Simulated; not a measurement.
# Zn2Cr4S8, r2SCAN: a self-consistent calculation at fixed positions

Program: an electronic-structure code (development build), plane waves with its own PAW datasets. The cell is disordered. It was generated, and needn't be a real material.

## Input

Lengths are in Å, energies in eV and positions fractional. Keys for the starting density, mixing and convergence are left out.

```yaml
crystal:
  lattice:
    - [5.618323, 0.497752, -1.638898]
    - [-0.086509, 6.370803, -1.020657]
    - [1.353101, -0.892222, 7.044296]
  atoms:
    - { symbol: Zn, position: [0.410309, 0.639441, 0.057518] }
    - { symbol: Zn, position: [0.386016, 0.857146, 0.791433] }
    - { symbol: Cr, position: [0.743757, 0.51379, 0.708641] }
    - { symbol: Cr, position: [0.8704, 0.406566, 0.082415] }
    - { symbol: Cr, position: [0.578731, 0.778676, 0.439168] }
    - { symbol: Cr, position: [0.129621, 0.970719, 0.304893] }
    - { symbol: S, position: [0.026193, 0.761599, 0.560505] }
    - { symbol: S, position: [0.260242, 0.480105, 0.328571] }
    - { symbol: S, position: [0.403703, 0.234506, 0.02493] }
    - { symbol: S, position: [0.941232, 0.863682, 0.937221] }
    - { symbol: S, position: [0.78054, 0.094211, 0.72221] }
    - { symbol: S, position: [0.21115, 0.478991, 0.717427] }
    - { symbol: S, position: [0.671422, 0.013522, 0.199572] }
    - { symbol: S, position: [0.46995, 0.213136, 0.495009] }
kpoints:
  mp_grid: { grid: [3, 3, 3], shift: [0.0, 0.0, 0.5] }
magnetization:
  spin_polarized: false
scf:
  occupations: { method: fermi_dirac, width: 0.0316 }
  lower_state_search: "off"
hamiltonian:
  pseudopotentials: { kind: paw }
  xc: r2scan
basis:
  ecutwfc: 500
```

## Result

- Free energy: -27412.7559 eV per cell, -1958.0540 eV per atom (its zero depends on the PAW datasets)
- Energy extrapolated to zero smearing: -27412.7255 eV per cell
- Valence electrons: 128
- k-points at the start of the run: 14
- Spin: not polarised

Electrons near each atom are the smooth valence density's integral over a sphere (radii in Å: Zn 1.40, Cr 1.40, S 1.32). The spheres may overlap, only waves up to 11 Å⁻¹ are summed, and the values aren't ionic charges.

| Atom | Electrons |
|---|---|
| Zn 1 | 11.15 |
| Zn 2 | 11.11 |
| Cr 3 | 12.83 |
| Cr 4 | 12.63 |
| Cr 5 | 12.91 |
| Cr 6 | 12.77 |
| S 7 | 5.27 |
| S 8 | 5.21 |
| S 9 | 5.22 |
| S 10 | 5.21 |
| S 11 | 5.21 |
| S 12 | 5.23 |
| S 13 | 5.19 |
| S 14 | 5.24 |

Long-wave Fourier components of the smooth valence density, as the integral over the cell of the density times exp(-iG·r), in electrons:

| h k l | d, Å | Re | Im |
|---|---|---|---|
| 0 0 1 | 6.923 | 2.01 | -0.34 |
| 0 1 0 | 6.172 | -4.12 | 20.1 |
| 1 0 0 | 5.818 | -11.6 | 2.27 |
| 0 1 -1 | 5.385 | -6.11 | 1.21 |
| 1 0 -1 | 4.628 | 12.7 | 3.72 |
| 1 1 0 | 4.438 | 7.05 | -22.1 |
| 1 0 1 | 4.299 | -5.69 | -5.84 |
| 1 1 -1 | 4.253 | 6.95 | -0.19 |
| 0 1 1 | 4.091 | -14.1 | -16.5 |
| 1 -1 0 | 4.055 | -6.70 | 0.74 |
| 1 -1 1 | 3.707 | -4.55 | -5.70 |
| 0 0 2 | 3.461 | -4.77 | -3.94 |
| 0 1 -2 | 3.441 | 3.33 | -21.9 |
| 1 1 1 | 3.372 | 11.6 | -7.92 |

This state isn't known to be the ground state. Spin polarisation was switched off, and a magnetic state may lie much lower.
